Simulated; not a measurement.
# Th2Mg4, a composed functional: a self-consistent calculation at fixed positions

Program: an electronic-structure code (development build), plane waves with its own PAW datasets. The cell is a known structure type with other elements put in, at an estimated volume, with no exact symmetry. It was generated, and needn't be a real material.

## Input

Lengths are in Å, energies in eV and positions fractional. Keys for the starting density, mixing and convergence are left out.

```yaml
crystal:
  lattice:
    - [-0.00922542, 4.31462437, 4.29306304]
    - [4.4256759, -0.06799553, 4.35183316]
    - [4.40381756, 4.35153514, -0.04613618]
  atoms:
    - { symbol: Th, position: [0.027031, 0.025011, 0.014909] }
    - { symbol: Th, position: [0.160483, 0.266745, 0.267499] }
    - { symbol: Mg, position: [0.643247, 0.662132, 0.625623] }
    - { symbol: Mg, position: [0.137065, 0.652481, 0.609687] }
    - { symbol: Mg, position: [0.609448, 0.607687, 0.09519] }
    - { symbol: Mg, position: [0.653413, 0.115153, 0.657223] }
kpoints:
  mp_grid: { grid: [4, 4, 4], shift: [0.0, 0.0, 0.0] }
magnetization:
  spin_polarized: false
scf:
  occupations: { method: fermi_dirac }
  lower_state_search: "off"
hamiltonian:
  pseudopotentials: { kind: paw }
  xc:
    exchange: { pbe: { weight: 1.0, kappa: 0.565, mu: 0.1093 } }
    correlation: { pbe: { weight: 1.0, beta: 0.0508 } }
basis:
  ecutwfc: 420
```

## Result

- Free energy: -33668.7266 eV per cell, -5611.4544 eV per atom (its zero depends on the PAW datasets)
- Energy extrapolated to zero smearing: -33668.6221 eV per cell
- Valence electrons: 64
- k-points at the start of the run: 36
- Spin: not polarised

Electrons near each atom are the smooth valence density's integral over a sphere (radii in Å: Th 1.40, Mg 1.40). The spheres may overlap, only waves up to 11 Å⁻¹ are summed, and the values aren't ionic charges.

| Atom | Electrons |
|---|---|
| Th 1 | 8.50 |
| Th 2 | 8.51 |
| Mg 3 | 8.94 |
| Mg 4 | 8.94 |
| Mg 5 | 8.98 |
| Mg 6 | 8.97 |

Long-wave Fourier components of the smooth valence density, as its integral over the cell times exp(-iG·r), in electrons:

| h k l | d, Å | Re | Im |
|---|---|---|---|
| 0 1 0 | 5.112 | -2.80 | 5.05 |
| 0 0 1 | 5.078 | -3.42 | 5.44 |
| 1 0 0 | 5.020 | 0.52 | 4.88 |
| 1 1 1 | 5.006 | -5.76 | -9.27 |
| 0 1 1 | 4.419 | -3.91 | -0.46 |
| 1 0 1 | 4.366 | -6.11 | -4.48 |
| 1 1 0 | 4.345 | 2.24 | -4.86 |
| 0 1 -1 | 3.117 | 7.80 | -5.10 |
| 1 -1 0 | 3.117 | 7.28 | 4.24 |
| 1 2 1 | 3.102 | 7.21 | 5.81 |
| 1 1 2 | 3.095 | 7.82 | -6.43 |
| 1 0 -1 | 3.094 | 7.06 | 3.38 |
| 2 1 1 | 3.043 | 4.60 | 5.64 |
| 0 2 1 | 2.671 | 18.2 | 5.23 |

This state isn't known to be the ground state.
